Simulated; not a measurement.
# Cs2PbCl6, r2SCAN: a self-consistent calculation at fixed positions

Program: an electronic-structure code (development build), plane waves with its own PAW datasets. The cell is a known structure type with other elements put in, at an estimated volume. It was generated, and needn't be a real material.

## Input

Lengths are in Å, energies in eV and positions fractional. Keys for the starting density, mixing and convergence are left out.

```yaml
crystal:
  lattice:
    - [0.0, 5.061904, 5.061904]
    - [5.061904, 0.0, 5.061904]
    - [5.061904, 5.061904, 0.0]
  atoms:
    - { symbol: Cs, position: [0.25, 0.25, 0.25] }
    - { symbol: Cs, position: [0.75, 0.75, 0.75] }
    - { symbol: Pb, position: [0.0, 0.0, 0.0] }
    - { symbol: Cl, position: [0.76, 0.24, 0.24] }
    - { symbol: Cl, position: [0.24, 0.76, 0.24] }
    - { symbol: Cl, position: [0.24, 0.76, 0.76] }
    - { symbol: Cl, position: [0.76, 0.24, 0.76] }
    - { symbol: Cl, position: [0.24, 0.24, 0.76] }
    - { symbol: Cl, position: [0.76, 0.76, 0.24] }
kpoints:
  mp_grid: { grid: [3, 3, 3], shift: [0.0, 0.0, 0.0] }
magnetization:
  spin_polarized: false
scf:
  occupations: { method: fermi_dirac }
  lower_state_search: "off"
hamiltonian:
  pseudopotentials: { kind: paw }
  xc: r2scan
basis:
  ecutwfc: 500
```

## Result

- Free energy: -29807.7369 eV per cell, -3311.9708 eV per atom (its zero depends on the PAW datasets)
- Energy extrapolated to zero smearing: -29807.7369 eV per cell
- Valence electrons: 74
- k-points at the start of the run: 4
- Spin: not polarised

Electrons near each atom are the smooth valence density's integral over a sphere (radii in Å: Cs 1.40, Pb 1.40, Cl 1.28). The spheres may overlap, only waves up to 11 Å⁻¹ are summed, and the values aren't ionic charges.

| Atom | Electrons |
|---|---|
| Cs 1 | 6.69 |
| Cs 2 | 6.69 |
| Pb 3 | 12.20 |
| Cl 4 | 6.26 |
| Cl 5 | 6.26 |
| Cl 6 | 6.26 |
| Cl 7 | 6.26 |
| Cl 8 | 6.26 |
| Cl 9 | 6.26 |

Long-wave Fourier components of the smooth valence density, as its integral over the cell times exp(-iG·r), in electrons:

| h k l | d, Å | Re | Im |
|---|---|---|---|
| 0 0 1 | 5.845 | 13.6 | 0.00 |
| 0 1 0 | 5.845 | 13.6 | 0.00 |
| 1 0 0 | 5.845 | 13.6 | 0.00 |
| 1 1 1 | 5.845 | 13.6 | 0.00 |
| 0 1 1 | 5.062 | 10.1 | 0.00 |
| 1 0 1 | 5.062 | 10.1 | 0.00 |
| 1 1 0 | 5.062 | 10.1 | 0.00 |
| 0 1 -1 | 3.579 | 8.08 | 0.00 |
| 1 0 -1 | 3.579 | 8.08 | 0.00 |
| 1 1 2 | 3.579 | 8.08 | 0.00 |
| 1 2 1 | 3.579 | 8.08 | 0.00 |
| 1 -1 0 | 3.579 | 8.08 | 0.00 |
| 2 1 1 | 3.579 | 8.08 | 0.00 |
| 0 1 2 | 3.052 | 7.07 | 0.00 |

This state isn't known to be the ground state.
